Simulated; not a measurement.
# Ge2Te2Zr2, PBEsol: a self-consistent calculation at fixed positions

Program: an electronic-structure code (development build), plane waves with its own PAW datasets. The cell is strained, with displaced atoms. It was generated, and needn't be a real material.

## Input

Lengths are in Å, energies in eV and positions fractional. Keys for the starting density, mixing and convergence are left out.

```yaml
crystal:
  lattice:
    - [4.008878, 0.013864, 0.088428]
    - [0.013864, 3.905476, -0.01864]
    - [0.196688, -0.04146, 8.675346]
  atoms:
    - { symbol: Ge, position: [0.003812, 0.946059, 0.027247] }
    - { symbol: Ge, position: [0.468631, 0.573092, 0.010554] }
    - { symbol: Te, position: [0.965189, 0.529669, 0.627212] }
    - { symbol: Te, position: [0.338546, 0.051688, 0.400737] }
    - { symbol: Zr, position: [0.969695, 0.49087, 0.220538] }
    - { symbol: Zr, position: [0.419812, 0.954772, 0.723889] }
kpoints:
  mp_grid: { grid: [5, 5, 2], shift: [0.0, 0.5, 0.0] }
magnetization:
  spin_polarized: false
scf:
  occupations: { method: fermi_dirac, width: 0.055 }
  lower_state_search: "off"
hamiltonian:
  pseudopotentials: { kind: paw }
  xc: pbesol
basis:
  ecutwfc: 420
```

## Result

- Free energy: -30569.3463 eV per cell, -5094.8911 eV per atom (its zero depends on the PAW datasets)
- Energy extrapolated to zero smearing: -30569.3338 eV per cell
- Valence electrons: 84
- k-points at the start of the run: 26
- Spin: not polarised

Electrons near each atom are the smooth valence density's integral over a sphere (radii in Å: Ge 1.40, Te 1.40, Zr 1.40). The spheres may overlap, only waves up to 11 Å⁻¹ are summed, and the values aren't ionic charges.

| Atom | Electrons |
|---|---|
| Ge 1 | 13.25 |
| Ge 2 | 13.12 |
| Te 3 | 14.30 |
| Te 4 | 14.23 |
| Zr 5 | 10.18 |
| Zr 6 | 10.06 |

Long-wave Fourier components of the smooth valence density, as its integral over the cell times exp(-iG·r), in electrons:

| h k l | d, Å | Re | Im |
|---|---|---|---|
| 0 0 1 | 8.669 | 4.18 | -1.15 |
| 0 0 2 | 4.334 | 10.2 | -11.6 |
| 1 0 0 | 4.006 | 6.28 | -12.1 |
| 0 1 0 | 3.905 | -0.20 | 8.77 |
| 1 0 1 | 3.700 | -2.83 | 1.05 |
| 1 0 -1 | 3.576 | 2.27 | 7.46 |
| 0 1 -1 | 3.574 | 1.93 | 10.2 |
| 0 1 1 | 3.548 | -7.87 | 8.05 |
| 1 0 2 | 3.010 | 6.14 | -19.4 |
| 0 1 -2 | 2.916 | -3.43 | -10.7 |
| 0 0 3 | 2.889 | 26.4 | -9.27 |
| 0 1 2 | 2.887 | 9.60 | 20.4 |
| 1 0 -2 | 2.878 | -11.0 | 12.9 |
| 1 1 0 | 2.807 | -6.83 | -10.6 |

This state isn't known to be the ground state.
